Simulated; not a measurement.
# Al17N18, r2SCAN: a self-consistent calculation at fixed positions

Program: an electronic-structure code (development build), plane waves with its own PAW datasets. The cell is a crystal's, with a point defect. It was generated, and needn't be a real material.

## Input

Lengths are in Å, energies in eV and positions fractional. Keys for the starting density, mixing and convergence are left out.

```yaml
crystal:
  lattice:
    - [9.25213059, 0.0, 0.0]
    - [-4.62606529, 8.01258013, 0.0]
    - [0.0, 0.0, 4.9807303]
  atoms:
    - { symbol: Al, position: [0.111111111, 0.222222222, 0.0] }
    - { symbol: Al, position: [0.111111111, 0.555555556, 0.0] }
    - { symbol: Al, position: [0.444444444, 0.888888889, 0.0] }
    - { symbol: Al, position: [0.444444444, 0.222222222, 0.0] }
    - { symbol: Al, position: [0.444444444, 0.555555556, 0.0] }
    - { symbol: Al, position: [0.777777778, 0.888888889, 0.0] }
    - { symbol: Al, position: [0.777777778, 0.222222222, 0.0] }
    - { symbol: Al, position: [0.777777778, 0.555555556, 0.0] }
    - { symbol: Al, position: [0.222222222, 0.777777778, 0.5] }
    - { symbol: Al, position: [0.222222222, 0.111111111, 0.5] }
    - { symbol: Al, position: [0.222222222, 0.444444444, 0.5] }
    - { symbol: Al, position: [0.555555556, 0.777777778, 0.5] }
    - { symbol: Al, position: [0.555555556, 0.111111111, 0.5] }
    - { symbol: Al, position: [0.555555556, 0.444444444, 0.5] }
    - { symbol: Al, position: [0.888888889, 0.777777778, 0.5] }
    - { symbol: Al, position: [0.888888889, 0.111111111, 0.5] }
    - { symbol: Al, position: [0.888888889, 0.444444444, 0.5] }
    - { symbol: "N", position: [0.111111111, 0.888888889, 0.403479232], spin: 0.5 }
    - { symbol: "N", position: [0.111111111, 0.222222222, 0.379] }
    - { symbol: "N", position: [0.111111111, 0.555555556, 0.379] }
    - { symbol: "N", position: [0.444444444, 0.888888889, 0.379] }
    - { symbol: "N", position: [0.444444444, 0.222222222, 0.379] }
    - { symbol: "N", position: [0.444444444, 0.555555556, 0.379] }
    - { symbol: "N", position: [0.777777778, 0.888888889, 0.379] }
    - { symbol: "N", position: [0.777777778, 0.222222222, 0.379] }
    - { symbol: "N", position: [0.777777778, 0.555555556, 0.379] }
    - { symbol: "N", position: [0.229428923, 0.770571077, 0.871151903], spin: 0.5 }
    - { symbol: "N", position: [0.229428923, 0.125524513, 0.871151903], spin: 0.5 }
    - { symbol: "N", position: [0.222222222, 0.444444444, 0.879] }
    - { symbol: "N", position: [0.555555556, 0.777777778, 0.879] }
    - { symbol: "N", position: [0.555555556, 0.111111111, 0.879] }
    - { symbol: "N", position: [0.555555556, 0.444444444, 0.879] }
    - { symbol: "N", position: [0.874475487, 0.770571077, 0.871151903], spin: 0.5 }
    - { symbol: "N", position: [0.888888889, 0.111111111, 0.879] }
    - { symbol: "N", position: [0.888888889, 0.444444444, 0.879] }
kpoints:
  mp_grid: { grid: [3, 3, 4], shift: [0.0, 0.0, 0.0] }
magnetization:
  spin_polarized: true
scf:
  occupations: { method: fermi_dirac, width: 0.0943 }
hamiltonian:
  pseudopotentials: { kind: paw }
  xc: r2scan
basis:
  ecutwfc: 500
total_charge: -1
```

## Result

- Free energy: -16154.9668 eV per cell, -461.5705 eV per atom (its zero depends on the PAW datasets)
- Energy extrapolated to zero smearing: -16154.9283 eV per cell
- Valence electrons: 142
- k-points at the start of the run: 10
- Spin: collinear
- Total spin moment of the cell: about 2.0 μB

Electrons near each atom are the smooth valence density's integral over a sphere (radii in Å: Al 1.40, N 1.02). The spheres may overlap, only waves up to 11 Å⁻¹ are summed, and the values aren't ionic charges. The spin moments are the program's own, from other spheres that don't overlap.

| Atom | Electrons | Spin moment, μB |
|---|---|---|
| Al 1 | 3.61 | 0.00 |
| Al 2 | 3.61 | 0.00 |
| Al 3 | 3.61 | 0.00 |
| Al 4 | 3.61 | 0.00 |
| Al 5 | 3.54 | 0.00 |
| Al 6 | 3.61 | 0.00 |
| Al 7 | 3.56 | 0.00 |
| Al 8 | 3.61 | 0.00 |
| Al 9 | 3.65 | 0.00 |
| Al 10 | 3.65 | 0.00 |
| Al 11 | 3.55 | 0.00 |
| Al 12 | 3.55 | 0.00 |
| Al 13 | 3.54 | 0.00 |
| Al 14 | 3.55 | 0.00 |
| Al 15 | 3.65 | 0.00 |
| Al 16 | 3.54 | 0.00 |
| Al 17 | 3.54 | 0.00 |
| N 18 | 5.01 | 0.48 |
| N 19 | 5.25 | 0.00 |
| N 20 | 5.25 | 0.00 |
| N 21 | 5.25 | 0.00 |
| N 22 | 5.25 | 0.00 |
| N 23 | 5.25 | 0.00 |
| N 24 | 5.25 | 0.00 |
| N 25 | 5.25 | 0.00 |
| N 26 | 5.25 | 0.00 |
| N 27 | 5.07 | 0.30 |
| N 28 | 5.07 | 0.30 |
| N 29 | 5.25 | 0.04 |
| N 30 | 5.25 | 0.04 |
| N 31 | 5.25 | 0.00 |
| N 32 | 5.25 | 0.04 |
| N 33 | 5.07 | 0.30 |
| N 34 | 5.25 | 0.00 |
| N 35 | 5.25 | 0.00 |

Long-wave Fourier components of the smooth valence density, as its integral over the cell times exp(-iG·r), in electrons:

| h k l | d, Å | Re | Im |
|---|---|---|---|
| 0 1 0 | 8.013 | -2.44 | -1.68 |
| 1 0 0 | 8.013 | -2.44 | 1.68 |
| 1 -1 0 | 8.013 | -0.23 | 2.95 |
| 0 0 1 | 4.981 | -2.32 | 1.13 |
| 1 1 0 | 4.626 | -2.44 | 0.00 |
| 2 -1 0 | 4.626 | 1.22 | 2.12 |
| 1 -2 0 | 4.626 | 1.22 | 2.12 |
| 0 1 1 | 4.230 | -2.21 | -1.21 |
| 0 1 -1 | 4.230 | -1.38 | -1.46 |
| 1 0 1 | 4.230 | -1.38 | 1.46 |
| 1 0 -1 | 4.230 | -2.21 | 1.21 |
| 1 -1 1 | 4.230 | 0.05 | 2.52 |
| 1 -1 -1 | 4.230 | -0.57 | 1.93 |
| 0 2 0 | 4.006 | -1.25 | -1.89 |

This state isn't known to be the ground state.
